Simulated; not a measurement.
# O8Lu2V2, a composed functional: a self-consistent calculation at fixed positions

Program: an electronic-structure code (development build), plane waves with its own PAW datasets. The cell is strained, with displaced atoms. It was generated, and needn't be a real material.

## Input

Lengths are in Å, energies in eV and positions fractional. Keys for the starting density, mixing and convergence are left out.

```yaml
crystal:
  lattice:
    - [-3.38608435, 3.52769018, 3.10508704]
    - [3.45440411, -3.40016148, 3.0380346]
    - [3.47241327, 3.4864904, -2.96066441]
  atoms:
    - { symbol: O, position: [0.5511167, 0.35922164, 0.19781304] }
    - { symbol: O, position: [0.09640534, 0.4110128, 0.31239532] }
    - { symbol: O, position: [0.16009255, 0.35030329, 0.81152612] }
    - { symbol: O, position: [0.10864344, 0.80087015, 0.69271907] }
    - { symbol: O, position: [0.22744469, 0.92009759, 0.32467188] }
    - { symbol: O, position: [0.65404397, 0.46789292, 0.81424587] }
    - { symbol: O, position: [0.60072262, 0.90473112, 0.69193671] }
    - { symbol: O, position: [0.65578391, 0.84797173, 0.19883521] }
    - { symbol: Lu, position: [0.9996155, 0.00180123, 0.00573354] }
    - { symbol: Lu, position: [0.75408029, 0.2550683, 0.50101285] }
    - { symbol: V, position: [0.4995315, 0.50176037, 0.99684591], spin: 2.0 }
    - { symbol: V, position: [0.24744702, 0.75927023, 0.50772686], spin: 2.0 }
kpoints:
  mp_grid: { grid: [4, 4, 4], shift: [0.0, 0.5, 0.5] }
magnetization:
  spin_polarized: true
scf:
  occupations: { method: fermi_dirac, width: 0.0221 }
hamiltonian:
  pseudopotentials: { kind: paw }
  xc: { exchange: { rpw86: 0.26, rpbe: 0.74 }, correlation: vwn5 }
basis:
  ecutwfc: 420
```

## Result

- Free energy: -40218.3866 eV per cell, -3351.5322 eV per atom (its zero depends on the PAW datasets)
- Energy extrapolated to zero smearing: -40218.3866 eV per cell
- Valence electrons: 124
- k-points at the start of the run: 32
- Spin: collinear, with every site's spin moment under 0.01 μB

Electrons near each atom are the smooth valence density's integral over a sphere (radii in Å: O 0.95, Lu 1.40, V 1.40). The spheres may overlap, only waves up to 11 Å⁻¹ are summed, and the values aren't ionic charges.

| Atom | Electrons |
|---|---|
| O 1 | 5.89 |
| O 2 | 5.85 |
| O 3 | 5.86 |
| O 4 | 6.03 |
| O 5 | 5.93 |
| O 6 | 5.95 |
| O 7 | 5.81 |
| O 8 | 5.86 |
| Lu 9 | 22.87 |
| Lu 10 | 22.90 |
| V 11 | 16.30 |
| V 12 | 16.43 |

Long-wave Fourier components of the smooth valence density, as its integral over the cell times exp(-iG·r), in electrons:

| h k l | d, Å | Re | Im |
|---|---|---|---|
| 0 0 1 | 4.986 | -0.77 | 0.08 |
| 1 -1 0 | 4.867 | 0.21 | -0.33 |
| 1 0 0 | 4.714 | 7.75 | 7.88 |
| 0 1 0 | 4.643 | 7.84 | -7.81 |
| 1 0 -1 | 4.545 | 5.99 | -6.34 |
| 0 1 -1 | 4.527 | 7.44 | 7.86 |
| 1 -1 1 | 3.504 | 60.4 | 0.64 |
| 1 -1 -1 | 3.462 | 60.0 | 2.12 |
| 1 1 -1 | 3.069 | 0.63 | 0.85 |
| 1 0 1 | 2.862 | 3.52 | -2.74 |
| 0 1 1 | 2.835 | 1.49 | 2.45 |
| 2 -1 0 | 2.795 | 1.45 | -1.89 |
| 0 1 -2 | 2.756 | 2.19 | -1.38 |
| 1 -2 0 | 2.750 | 2.41 | -3.24 |

This state isn't known to be the ground state.
